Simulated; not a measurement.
# Ge2Zr2S2, Hartree-Fock: a self-consistent calculation at fixed positions

Program: an electronic-structure code (development build), plane waves with its own PAW datasets. The cell is a known structure type with other elements put in, then strained and with its atoms displaced. It was generated, and needn't be a real material.

## Input

Lengths are in Å, energies in eV and positions fractional. Keys for the starting density, mixing and convergence are left out.

```yaml
crystal:
  lattice:
    - [3.579276, 0.0246, -0.015954]
    - [0.0246, 3.603155, -0.006531]
    - [-0.035625, -0.014583, 8.080444]
  atoms:
    - { symbol: Ge, position: [0.996613, 0.908578, 0.966899] }
    - { symbol: Ge, position: [0.496687, 0.509161, 0.010524] }
    - { symbol: Zr, position: [0.038147, 0.533959, 0.261076] }
    - { symbol: Zr, position: [0.474357, 0.981218, 0.746745] }
    - { symbol: S, position: [0.041216, 0.434551, 0.613716] }
    - { symbol: S, position: [0.397078, 0.001012, 0.353646] }
kpoints:
  mp_grid: { grid: [3, 3, 1], shift: [0, 0, 0] }
magnetization:
  spin_polarized: false
scf:
  occupations: { method: fermi_dirac }
hamiltonian:
  pseudopotentials: { kind: paw }
  xc: hf
basis:
  ecutwfc: 420
```

## Result

The hybrid ran on the mesh above. Its free energy and density were then corrected to a 5×5×3 mesh, by adding the change that a PBE run showed between the two meshes.

- Free energy: -18565.5690 eV per cell, -3094.2615 eV per atom (its zero depends on the PAW datasets)
- Valence electrons: 64
- k-points at the start of the run: 5
- Spin: not polarised

Electrons near each atom are the smooth valence density's integral over a sphere (radii in Å: Ge 1.40, Zr 1.40, S 1.32). The spheres may overlap, only waves up to 11 Å⁻¹ are summed, and the values aren't ionic charges.

| Atom | Electrons |
|---|---|
| Ge 1 | 13.60 |
| Ge 2 | 13.52 |
| Zr 3 | 10.09 |
| Zr 4 | 9.95 |
| S 5 | 5.58 |
| S 6 | 5.77 |

Long-wave Fourier components of the smooth valence density, as its integral over the cell times exp(-iG·r), in electrons:

| h k l | d, Å | Re | Im |
|---|---|---|---|
| 0 0 1 | 8.080 | 17.8 | 1.14 |
| 0 0 2 | 4.040 | 5.54 | 3.69 |
| 0 1 0 | 3.603 | -1.26 | 7.35 |
| 1 0 0 | 3.579 | 0.47 | -5.87 |
| 0 1 -1 | 3.295 | -1.53 | -3.77 |
| 0 1 1 | 3.286 | -0.84 | 17.6 |
| 1 0 -1 | 3.283 | 0.26 | 7.60 |
| 1 0 1 | 3.262 | -2.88 | -3.81 |
| 0 1 -2 | 2.694 | -0.06 | -4.40 |
| 0 0 3 | 2.693 | 20.5 | 4.45 |
| 1 0 -2 | 2.691 | -0.63 | 0.49 |
| 0 1 2 | 2.684 | -5.93 | 10.9 |
| 1 0 2 | 2.667 | 0.95 | 4.19 |
| 1 1 0 | 2.557 | 4.06 | 3.95 |

This state isn't known to be the ground state.
